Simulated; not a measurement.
# LaPb, PBE: a self-consistent calculation at fixed positions

Program: an electronic-structure code (development build), plane waves with its own PAW datasets. The cell is a known structure type with other elements put in, at an estimated volume. It was generated, and needn't be a real material.

## Input

Lengths are in Å, energies in eV and positions fractional. Keys for the starting density, mixing and convergence are left out.

```yaml
crystal:
  lattice:
    - [0.0, 3.301425, 3.301425]
    - [3.301425, 0.0, 3.301425]
    - [3.301425, 3.301425, 0.0]
  atoms:
    - { symbol: La, position: [0.0, 0.0, 0.0] }
    - { symbol: Pb, position: [0.5, 0.5, 0.5] }
kpoints:
  mp_grid: { grid: [5, 5, 5], shift: [0.0, 0.0, 0.0] }
magnetization:
  spin_polarized: false
scf:
  occupations: { method: cold, width: 0.012 }
  lower_state_search: "off"
hamiltonian:
  pseudopotentials: { kind: paw }
  xc: pbe
basis:
  ecutwfc: 420
```

## Result

- Free energy: -18157.4261 eV per cell, -9078.7130 eV per atom (its zero depends on the PAW datasets)
- Energy extrapolated to zero smearing: -18157.4259 eV per cell
- Valence electrons: 25
- k-points at the start of the run: 10
- Spin: not polarised

Electrons near each atom are the smooth valence density's integral over a sphere (radii in Å: La 1.40, Pb 1.40). The spheres may overlap, only waves up to 11 Å⁻¹ are summed, and the values aren't ionic charges.

| Atom | Electrons |
|---|---|
| La 1 | 8.17 |
| Pb 2 | 12.17 |

Long-wave Fourier components of the smooth valence density, as its integral over the cell times exp(-iG·r), in electrons:

| h k l | d, Å | Re | Im |
|---|---|---|---|
| 0 0 1 | 3.812 | -3.74 | 0.00 |
| 0 1 0 | 3.812 | -3.74 | 0.00 |
| 1 0 0 | 3.812 | -3.74 | 0.00 |
| 1 1 1 | 3.812 | -3.74 | 0.00 |
| 0 1 1 | 3.301 | 12.8 | 0.00 |
| 1 0 1 | 3.301 | 12.8 | 0.00 |
| 1 1 0 | 3.301 | 12.8 | 0.00 |
| 0 1 -1 | 2.334 | 7.78 | 0.00 |
| 1 0 -1 | 2.334 | 7.78 | 0.00 |
| 1 1 2 | 2.334 | 7.78 | 0.00 |
| 1 2 1 | 2.334 | 7.78 | 0.00 |
| 1 -1 0 | 2.334 | 7.78 | 0.00 |
| 2 1 1 | 2.334 | 7.78 | 0.00 |
| 0 1 2 | 1.991 | -2.73 | 0.00 |

This state isn't known to be the ground state.
